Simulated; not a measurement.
# La4PdO7, PBEsol: a self-consistent calculation at fixed positions

Program: an electronic-structure code (development build), plane waves with its own PAW datasets. The cell is a slab in vacuum. It was generated, and needn't be a real material.

## Input

Lengths are in Å, energies in eV and positions fractional. Keys for the starting density, mixing and convergence are left out.

```yaml
crystal:
  lattice:
    - [7.124666, 0.0, 0.0]
    - [-1.061928, -3.8405, 0.0]
    - [0.0, 0.0, 23.07737971]
  atoms:
    - { symbol: La, position: [0.305775, 0.994911, 0.48697154] }
    - { symbol: La, position: [0.614549, 0.644817, 0.57132724] }
    - { symbol: La, position: [0.765877, 0.646892, 0.42272746] }
    - { symbol: La, position: [0.163628, 0.899112, 0.63167396] }
    - { symbol: Pd, position: [0.94859, 0.310083, 0.53738365] }
    - { symbol: O, position: [0.972992, 0.789799, 0.52235426] }
    - { symbol: O, position: [0.412786, 0.506653, 0.44092001] }
    - { symbol: O, position: [0.516402, 0.095102, 0.61284752] }
    - { symbol: O, position: [0.225993, 0.462157, 0.56163992] }
    - { symbol: O, position: [0.68739, 0.140009, 0.49348525] }
    - { symbol: O, position: [0.126371, 0.849984, 0.40581035] }
    - { symbol: O, position: [0.851538, 0.196524, 0.36832605] }
kpoints:
  mp_grid: { grid: [3, 5, 1], shift: [0.0, 0.0, 0.0] }
magnetization:
  spin_polarized: false
scf:
  occupations: { method: fermi_dirac }
  lower_state_search: "off"
hamiltonian:
  pseudopotentials: { kind: paw }
  xc: pbesol
efield:
  axis: 3
  dipole_correction: true
basis:
  ecutwfc: 420
```

## Result

- Free energy: -35483.4902 eV per cell, -2956.9575 eV per atom (its zero depends on the PAW datasets)
- Energy extrapolated to zero smearing: -35483.3239 eV per cell
- Valence electrons: 104
- k-points at the start of the run: 8
- Spin: not polarised

Electrons near each atom are the smooth valence density's integral over a sphere (radii in Å: La 1.40, Pd 1.40, O 0.95). The spheres may overlap, only waves up to 11 Å⁻¹ are summed, and the values aren't ionic charges.

| Atom | Electrons |
|---|---|
| La 1 | 8.42 |
| La 2 | 8.28 |
| La 3 | 8.21 |
| La 4 | 8.15 |
| Pd 5 | 17.77 |
| O 6 | 5.68 |
| O 7 | 5.57 |
| O 8 | 5.62 |
| O 9 | 5.64 |
| O 10 | 5.60 |
| O 11 | 5.39 |
| O 12 | 5.38 |

Long-wave Fourier components of the smooth valence density, as its integral over the cell times exp(-iG·r), in electrons:

| h k l | d, Å | Re | Im |
|---|---|---|---|
| 0 0 1 | 23.077 | -91.1 | 7.50 |
| 0 0 2 | 11.539 | 59.4 | -11.5 |
| 0 0 3 | 7.692 | -24.5 | 11.5 |
| 1 0 0 | 6.867 | 12.4 | 2.59 |
| 1 0 1 | 6.582 | -4.15 | -4.70 |
| 1 0 -1 | 6.582 | -17.5 | -1.18 |
| 1 0 2 | 5.901 | -0.50 | 4.66 |
| 1 0 -2 | 5.901 | 15.3 | 2.31 |
| 0 0 4 | 5.769 | 0.29 | -10.1 |
| 1 0 3 | 5.123 | -2.24 | -0.20 |
| 1 0 -3 | 5.123 | -7.44 | -6.50 |
| 0 0 5 | 4.615 | 8.55 | 9.58 |
| 1 0 4 | 4.417 | 10.0 | -8.26 |
| 1 0 -4 | 4.417 | -0.74 | 13.1 |

This state isn't known to be the ground state.
